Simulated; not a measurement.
# Li2Bi, PBE: a self-consistent calculation at fixed positions

Program: an electronic-structure code (development build), plane waves with its own PAW datasets. The cell is a known structure type with other elements put in, at an estimated volume. It was generated, and needn't be a real material.

## Input

Lengths are in Å, energies in eV and positions fractional. Keys for the starting density, mixing and convergence are left out.

```yaml
crystal:
  lattice:
    - [4.789273, 0.0, 0.0]
    - [-2.394637, 4.147636, 0.0]
    - [0.0, 0.0, 3.027505]
  atoms:
    - { symbol: Li, position: [0.3333, 0.6667, 0.5] }
    - { symbol: Li, position: [0.6666, 0.3333, 0.5] }
    - { symbol: Bi, position: [0.0, 0.0, 0.0] }
kpoints:
  mp_grid: { grid: [4, 4, 6], shift: [0.0, 0.0, 0.5] }
magnetization:
  spin_polarized: false
scf:
  occupations: { method: fermi_dirac, width: 0.0229 }
  lower_state_search: "off"
hamiltonian:
  pseudopotentials: { kind: paw }
  xc: pbe
basis:
  ecutwfc: 420
```

## Result

- Free energy: -12806.8097 eV per cell, -4268.9366 eV per atom (its zero depends on the PAW datasets)
- Energy extrapolated to zero smearing: -12806.8094 eV per cell
- Valence electrons: 21
- k-points at the start of the run: 21
- Spin: not polarised

Electrons near each atom are the smooth valence density's integral over a sphere (radii in Å: Li 1.40, Bi 1.40). The spheres may overlap, only waves up to 11 Å⁻¹ are summed, and the values aren't ionic charges.

| Atom | Electrons |
|---|---|
| Li 1 | 2.57 |
| Li 2 | 2.57 |
| Bi 3 | 12.99 |

Long-wave Fourier components of the smooth valence density, as its integral over the cell times exp(-iG·r), in electrons:

| h k l | d, Å | Re | Im |
|---|---|---|---|
| 0 1 0 | 4.148 | 8.36 | 0.00 |
| 1 0 0 | 4.148 | 8.36 | 0.00 |
| 1 -1 0 | 4.148 | 8.36 | 0.00 |
| 0 0 1 | 3.027 | 4.36 | 0.00 |
| 0 1 1 | 2.445 | 7.70 | 0.00 |
| 0 1 -1 | 2.445 | 7.70 | 0.00 |
| 1 0 1 | 2.445 | 7.70 | 0.00 |
| 1 0 -1 | 2.445 | 7.70 | 0.00 |
| 1 -1 1 | 2.445 | 7.70 | 0.00 |
| 1 -1 -1 | 2.445 | 7.70 | 0.00 |
| 1 1 0 | 2.395 | 9.07 | 0.00 |
| 1 -2 0 | 2.395 | 9.07 | 0.00 |
| 2 -1 0 | 2.395 | 9.07 | 0.00 |
| 0 2 0 | 2.074 | 3.07 | 0.00 |

This state isn't known to be the ground state.
